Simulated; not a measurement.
# DyPd2, PBE: a self-consistent calculation at fixed positions

Program: an electronic-structure code (development build), plane waves with its own PAW datasets. The cell is a known structure type with other elements put in, then strained and with its atoms displaced. It was generated, and needn't be a real material.

## Input

Lengths are in Å, energies in eV and positions fractional. Keys for the starting density, mixing and convergence are left out.

```yaml
crystal:
  lattice:
    - [0.063334, 3.849067, 0.009587]
    - [3.973498, 0.063334, -0.150112]
    - [2.200597, 1.944565, -5.062827]
  atoms:
    - { symbol: Dy, position: [0.10907, 0.946424, 0.949431] }
    - { symbol: Pd, position: [0.790812, 0.254985, 0.54984] }
    - { symbol: Pd, position: [0.307546, 0.751443, 0.504321] }
kpoints:
  mp_grid: { grid: [5, 5, 4], shift: [0.0, 0.5, 0.0] }
magnetization:
  spin_polarized: false
scf:
  occupations: { method: fermi_dirac }
  lower_state_search: "off"
hamiltonian:
  pseudopotentials: { kind: paw }
  xc: pbe
basis:
  ecutwfc: 420
```

## Result

- Free energy: -24548.4647 eV per cell, -8182.8216 eV per atom (its zero depends on the PAW datasets)
- Energy extrapolated to zero smearing: -24548.0296 eV per cell
- Valence electrons: 56
- k-points at the start of the run: 51
- Spin: not polarised

Electrons near each atom are the smooth valence density's integral over a sphere (radii in Å: Dy 1.40, Pd 1.40). The spheres may overlap, only waves up to 11 Å⁻¹ are summed, and the values aren't ionic charges.

| Atom | Electrons |
|---|---|
| Dy 1 | 17.87 |
| Pd 2 | 17.25 |
| Pd 3 | 17.19 |

Long-wave Fourier components of the smooth valence density, as its integral over the cell times exp(-iG·r), in electrons:

| h k l | d, Å | Re | Im |
|---|---|---|---|
| 0 0 1 | 4.982 | -14.3 | 10.3 |
| 0 1 1 | 3.781 | 15.7 | 8.06 |
| 1 0 0 | 3.597 | 9.62 | -8.54 |
| 0 1 0 | 3.592 | 13.1 | 4.67 |
| 1 0 1 | 3.581 | 11.1 | -3.96 |
| 1 1 1 | 2.807 | -7.06 | 10.1 |
| 1 -1 0 | 2.717 | -14.2 | -4.06 |
| 0 1 2 | 2.644 | 0.81 | 11.7 |
| 1 0 -1 | 2.522 | 9.79 | -9.84 |
| 1 0 2 | 2.506 | 14.6 | -3.34 |
| 1 1 2 | 2.497 | 25.5 | -8.75 |
| 0 0 2 | 2.491 | 26.3 | 0.19 |
| 0 1 -1 | 2.458 | 8.33 | -0.18 |
| 1 -1 -1 | 2.443 | 21.1 | -12.7 |

This state isn't known to be the ground state.
